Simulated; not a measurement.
# Ho2B2Cd6, r2SCAN: a self-consistent calculation at fixed positions

Program: an electronic-structure code (development build), plane waves with its own PAW datasets. The cell is a known structure type with other elements put in, at an estimated volume. It was generated, and needn't be a real material.

## Input

Lengths are in Å, energies in eV and positions fractional. Keys for the starting density, mixing and convergence are left out.

```yaml
crystal:
  lattice:
    - [4.6320426, 4.6320426, 0.0]
    - [4.6320426, -4.6320426, 0.0]
    - [0.0, 0.0, 4.6320426]
  atoms:
    - { symbol: Ho, position: [0.0, 0.0, 0.0], spin: 4.0 }
    - { symbol: Ho, position: [0.5, 0.5, 0.0], spin: 4.0 }
    - { symbol: B, position: [0.0, 0.5, 0.5] }
    - { symbol: B, position: [0.5, 0.0, 0.5] }
    - { symbol: Cd, position: [0.25, 0.75, 0.5] }
    - { symbol: Cd, position: [0.75, 0.25, 0.5] }
    - { symbol: Cd, position: [0.25, 0.25, 0.5] }
    - { symbol: Cd, position: [0.75, 0.75, 0.5] }
    - { symbol: Cd, position: [0.0, 0.5, 0.0] }
    - { symbol: Cd, position: [0.5, 0.0, 0.0] }
kpoints:
  mp_grid: { grid: [3, 3, 4], shift: [0.5, 0.5, 0.5] }
magnetization:
  spin_polarized: true
scf:
  occupations: { method: fermi_dirac }
hamiltonian:
  pseudopotentials: { kind: paw }
  xc: r2scan
basis:
  ecutwfc: 500
```

## Result

- Free energy: -72582.6310 eV per cell, -7258.2631 eV per atom (its zero depends on the PAW datasets)
- Energy extrapolated to zero smearing: -72582.4732 eV per cell
- Valence electrons: 168
- k-points at the start of the run: 18 (the crystal's symmetry wasn't imposed)
- Spin: collinear
- Total spin moment of the cell: about 7.6 μB

Electrons near each atom are the smooth valence density's integral over a sphere (radii in Å: Ho 1.40, B 1.15, Cd 1.40). The spheres may overlap, only waves up to 11 Å⁻¹ are summed, and the values aren't ionic charges. The spin moments are the program's own, from other spheres that don't overlap.

| Atom | Electrons | Spin moment, μB |
|---|---|---|
| Ho 1 | 18.86 | 3.58 |
| Ho 2 | 18.86 | 3.58 |
| B 3 | 2.70 | 0.01 |
| B 4 | 2.70 | 0.01 |
| Cd 5 | 18.91 | 0.01 |
| Cd 6 | 18.91 | 0.01 |
| Cd 7 | 18.91 | 0.01 |
| Cd 8 | 18.91 | 0.01 |
| Cd 9 | 18.91 | 0.01 |
| Cd 10 | 18.91 | 0.01 |

Long-wave Fourier components of the smooth valence density, as its integral over the cell times exp(-iG·r), in electrons:

| h k l | d, Å | Re | Im |
|---|---|---|---|
| 0 0 1 | 4.632 | -3.85 | 0.00 |
| 1 1 0 | 4.632 | -3.83 | 0.00 |
| 1 -1 0 | 4.632 | -3.83 | 0.00 |
| 0 2 0 | 3.275 | 3.16 | 0.00 |
| 1 1 1 | 3.275 | 3.14 | 0.00 |
| 1 1 -1 | 3.275 | 3.15 | 0.00 |
| 1 -1 1 | 3.275 | 3.14 | 0.00 |
| 1 -1 -1 | 3.275 | 3.15 | 0.00 |
| 2 0 0 | 3.275 | 3.16 | 0.00 |
| 0 2 1 | 2.674 | 96.6 | 0.00 |
| 0 2 -1 | 2.674 | 96.6 | 0.00 |
| 2 0 1 | 2.674 | 96.6 | 0.00 |
| 2 0 -1 | 2.674 | 96.6 | 0.00 |
| 0 0 2 | 2.316 | 88.8 | 0.00 |

This state isn't known to be the ground state. An open f shell has many self-consistent states, and a run often ends in a higher one.
